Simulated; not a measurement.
# P8La8Se, r2SCAN: a self-consistent calculation at fixed positions

Program: an electronic-structure code (development build), plane waves with its own PAW datasets. The cell is a crystal's, with a point defect. It was generated, and needn't be a real material.

## Input

Lengths are in Å, energies in eV and positions fractional. Keys for the starting density, mixing and convergence are left out.

```yaml
crystal:
  lattice:
    - [-3.142308, 6.101949, 2.803612]
    - [6.347928, -0.173041, 6.01662]
    - [3.064457, 6.197139, -3.071844]
  atoms:
    - { symbol: P, position: [0.240586, 0.486543, 0.254623] }
    - { symbol: P, position: [0.23188, 0.998904, 0.265797] }
    - { symbol: P, position: [0.73597, 0.753432, 0.248119] }
    - { symbol: P, position: [0.75438, 0.99234, 0.755925] }
    - { symbol: P, position: [0.748151, 0.242291, 0.250206] }
    - { symbol: P, position: [0.751464, 0.502566, 0.751337] }
    - { symbol: P, position: [0.240211, 0.255318, 0.759662] }
    - { symbol: P, position: [0.249594, 0.751192, 0.75471] }
    - { symbol: La, position: [0.991765, 0.978155, 0.989891] }
    - { symbol: La, position: [0.005743, 0.498329, 0.998846] }
    - { symbol: La, position: [0.48269, 0.502437, 0.50103] }
    - { symbol: La, position: [0.479539, 0.75519, 0.013906] }
    - { symbol: La, position: [0.511004, 0.003788, 0.488858] }
    - { symbol: La, position: [0.49403, 0.242424, 0.997589] }
    - { symbol: La, position: [0.993564, 0.26623, 0.50475] }
    - { symbol: La, position: [0.017109, 0.74697, 0.49402] }
    - { symbol: Se, position: [0.140002, 0.997814, 0.610698] }
kpoints:
  mp_grid: { grid: [3, 2, 3], shift: [0.5, 0.0, 0.0] }
magnetization:
  spin_polarized: false
scf:
  occupations: { method: gaussian, width: 0.0335 }
  lower_state_search: "off"
hamiltonian:
  pseudopotentials: { kind: paw }
  xc: r2scan
total_charge: -2
basis:
  ecutwfc: 500
```

## Result

- Free energy: -61673.9436 eV per cell, -3627.8790 eV per atom (its zero depends on the PAW datasets)
- Energy extrapolated to zero smearing: -61673.9434 eV per cell
- Valence electrons: 146
- k-points at the start of the run: 10
- Spin: not polarised

Electrons near each atom are the smooth valence density's integral over a sphere (radii in Å: P 1.39, La 1.40, Se 1.40). The spheres may overlap, only waves up to 11 Å⁻¹ are summed, and the values aren't ionic charges.

| Atom | Electrons |
|---|---|
| P 1 | 4.65 |
| P 2 | 4.65 |
| P 3 | 4.59 |
| P 4 | 4.59 |
| P 5 | 4.56 |
| P 6 | 4.53 |
| P 7 | 4.59 |
| P 8 | 4.64 |
| La 9 | 8.33 |
| La 10 | 8.19 |
| La 11 | 8.18 |
| La 12 | 8.19 |
| La 13 | 8.36 |
| La 14 | 8.17 |
| La 15 | 8.28 |
| La 16 | 8.37 |
| Se 17 | 15.73 |

Long-wave Fourier components of the smooth valence density, as its integral over the cell times exp(-iG·r), in electrons:

| h k l | d, Å | Re | Im |
|---|---|---|---|
| 0 1 0 | 8.728 | 14.9 | 1.33 |
| 0 0 1 | 7.088 | -11.3 | 8.91 |
| 1 0 0 | 6.932 | 10.2 | -13.5 |
| 1 0 1 | 6.145 | 0.06 | 16.2 |
| 1 -1 0 | 5.616 | 6.10 | -9.18 |
| 0 1 1 | 5.563 | -8.96 | 9.24 |
| 0 1 -1 | 5.443 | -9.98 | -7.64 |
| 1 1 0 | 5.258 | 8.87 | -7.72 |
| 1 -1 1 | 5.123 | 1.82 | 13.5 |
| 1 1 1 | 4.931 | -0.70 | 15.0 |
| 0 2 0 | 4.364 | 13.1 | 3.61 |
| 1 0 -1 | 4.266 | -12.9 | 1.06 |
| 1 -1 -1 | 3.918 | -12.1 | 0.85 |
| 1 -2 0 | 3.811 | 7.47 | -11.9 |

This state isn't known to be the ground state.
